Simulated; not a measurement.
# ErPd2Sn, a composed functional: a self-consistent calculation at fixed positions

Program: an electronic-structure code (development build), plane waves with its own PAW datasets. The cell is a known structure type with other elements put in, then strained and with its atoms displaced. It was generated, and needn't be a real material.

## Input

Lengths are in Å, energies in eV and positions fractional. Keys for the starting density, mixing and convergence are left out.

```yaml
crystal:
  lattice:
    - [0.015779, 3.387453, 3.439819]
    - [3.40477, 0.03003, 3.425568]
    - [3.432274, 3.400705, 0.002527]
  atoms:
    - { symbol: Er, position: [0.475961, 0.523066, 0.503071] }
    - { symbol: Pd, position: [0.236671, 0.248042, 0.248871] }
    - { symbol: Pd, position: [0.736477, 0.750508, 0.761034] }
    - { symbol: Sn, position: [0.993517, 0.019196, 0.018577] }
kpoints:
  mp_grid: { grid: [5, 5, 5], shift: [0.5, 0.5, 0.5] }
magnetization:
  spin_polarized: false
scf:
  occupations: { method: fermi_dirac }
  lower_state_search: "off"
hamiltonian:
  pseudopotentials: { kind: paw }
  xc: { exchange: { rpw86: 0.57, pbe: 0.43 }, correlation: lyp }
basis:
  ecutwfc: 420
```

## Result

- Free energy: -32157.0807 eV per cell, -8039.2702 eV per atom (its zero depends on the PAW datasets)
- Energy extrapolated to zero smearing: -32156.7691 eV per cell
- Valence electrons: 72
- k-points at the start of the run: 63
- Spin: not polarised

Electrons near each atom are the smooth valence density's integral over a sphere (radii in Å: Er 1.40, Pd 1.40, Sn 1.40). The spheres may overlap, only waves up to 11 Å⁻¹ are summed, and the values aren't ionic charges.

| Atom | Electrons |
|---|---|
| Er 1 | 20.12 |
| Pd 2 | 17.33 |
| Pd 3 | 17.32 |
| Sn 4 | 12.31 |

Long-wave Fourier components of the smooth valence density, as the integral over the cell of the density times exp(-iG·r), in electrons:

| h k l | d, Å | Re | Im |
|---|---|---|---|
| 1 1 1 | 3.953 | -8.38 | -1.79 |
| 0 0 1 | 3.949 | -5.92 | -0.87 |
| 1 0 0 | 3.928 | -6.75 | -2.13 |
| 0 1 0 | 3.906 | -6.59 | 1.25 |
| 1 1 0 | 3.431 | -0.83 | -2.93 |
| 0 1 1 | 3.410 | -1.33 | -4.03 |
| 1 0 1 | 3.379 | -1.00 | 0.02 |
| 1 0 -1 | 2.423 | 37.6 | 5.33 |
| 1 1 2 | 2.416 | 37.5 | -1.90 |
| 1 2 1 | 2.415 | 37.4 | -2.79 |
| 2 1 1 | 2.414 | 37.5 | 3.38 |
| 0 1 -1 | 2.402 | 37.6 | -0.89 |
| 1 -1 0 | 2.385 | 36.8 | 6.09 |
| 2 2 1 | 2.068 | -4.61 | -1.30 |

This state isn't known to be the ground state. Spin polarisation was switched off, and a magnetic state may lie much lower.
